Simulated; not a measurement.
# Ba2Cr2S3, PBE +U: a self-consistent calculation at fixed positions

Program: an electronic-structure code (development build), plane waves with its own PAW datasets. The cell is a crystal's, with a point defect. It was generated, and needn't be a real material.

## Input

Lengths are in Å, energies in eV and positions fractional. Keys for the starting density, mixing and convergence are left out.

```yaml
crystal:
  lattice:
    - [4.25106, 0.000625, -0.002467]
    - [0.000703, 4.793179, -0.001905]
    - [-0.005468, -0.003753, 9.406103]
  atoms:
    - { symbol: Ba, position: [0.234657, 0.740663, 0.317089] }
    - { symbol: Ba, position: [0.73305, 0.218285, 0.669317] }
    - { symbol: Cr, position: [0.760871, 0.252103, 0.088368], spin: 3, spin_axis: [-0.00058, -0.0004, 1.0] }
    - { symbol: Cr, position: [0.247991, 0.735903, 0.871302], spin: -3, spin_axis: [-0.00058, -0.0004, 1.0] }
    - { symbol: S, position: [0.800264, 0.780053, 0.061063] }
    - { symbol: S, position: [0.716539, 0.252414, 0.345636] }
    - { symbol: S, position: [0.259974, 0.689572, 0.672535] }
kpoints:
  mp_grid: { grid: [4, 4, 2], shift: [0.0, 0.0, 0.0] }
magnetization:
  noncollinear: true
  spin_orbit: false
scf:
  occupations: { method: fermi_dirac }
hamiltonian:
  pseudopotentials: { kind: paw }
  xc: pbe
  hubbard:
    projectors: all-electron-ortho-atomic
    sites: [{ species: Cr, l: d, u: 5.16, j: 0.75 }]
basis:
  ecutwfc: 420
```

## Result

- Free energy: -21363.4180 eV per cell, -3051.9169 eV per atom (its zero depends on the PAW datasets)
- Energy extrapolated to zero smearing: -21363.4059 eV per cell
- Valence electrons: 66
- k-points at the start of the run: 32
- Spin: spinor wavefunctions
- Total spin moment of the cell: about (0.0, 0.0, 0.0) μB

Electrons near each atom are the smooth valence density's integral over a sphere (radii in Å: Ba 1.40, Cr 1.40, S 1.32). The spheres may overlap, only waves up to 11 Å⁻¹ are summed, and the values aren't ionic charges. The spin moments are the program's own, under a smooth weight round each atom that overlaps its neighbours', so an atom can show some of a neighbour's spin and they needn't add up to the total.

| Atom | Electrons | Spin moment (x, y, z), μB |
|---|---|---|
| Ba 1 | 7.37 | 0.00, 0.00, 0.01 |
| Ba 2 | 7.37 | 0.00, 0.00, -0.03 |
| Cr 3 | 13.14 | 0.00, 0.00, 3.71 |
| Cr 4 | 13.61 | 0.00, 0.00, -3.62 |
| S 5 | 5.44 | 0.00, 0.00, 0.03 |
| S 6 | 5.39 | 0.00, 0.00, 0.02 |
| S 7 | 5.88 | 0.00, 0.00, -0.24 |

Eigenvalues of the Hubbard occupation matrices (spin and orbital together):

- Cr 3 3d: 0.02 0.02 0.03 0.05 0.11 0.83 0.97 0.98 0.98 0.99
- Cr 4 3d: 0.02 0.02 0.07 0.10 0.12 0.86 0.95 0.97 0.98 0.99

Long-wave Fourier components of the smooth valence density, as its integral over the cell times exp(-iG·r), in electrons:

| h k l | d, Å | Re | Im |
|---|---|---|---|
| 0 0 1 | 9.406 | 12.1 | 0.47 |
| 0 1 0 | 4.793 | -1.26 | 4.22 |
| 0 0 2 | 4.703 | -3.63 | -1.93 |
| 0 1 -1 | 4.272 | 9.88 | 3.91 |
| 0 1 1 | 4.269 | -9.28 | 1.87 |
| 1 0 0 | 4.251 | 1.00 | 3.85 |
| 1 0 -1 | 3.876 | -9.92 | 5.52 |
| 1 0 1 | 3.872 | 14.9 | 3.12 |
| 0 1 -2 | 3.358 | 18.7 | -2.80 |
| 0 1 2 | 3.356 | -17.0 | -5.06 |
| 1 1 0 | 3.181 | 30.1 | 4.89 |
| 1 -1 0 | 3.180 | -29.8 | 1.74 |
| 1 0 -2 | 3.155 | -20.0 | 8.84 |
| 1 0 2 | 3.152 | 22.4 | 6.99 |

This state isn't known to be the ground state.
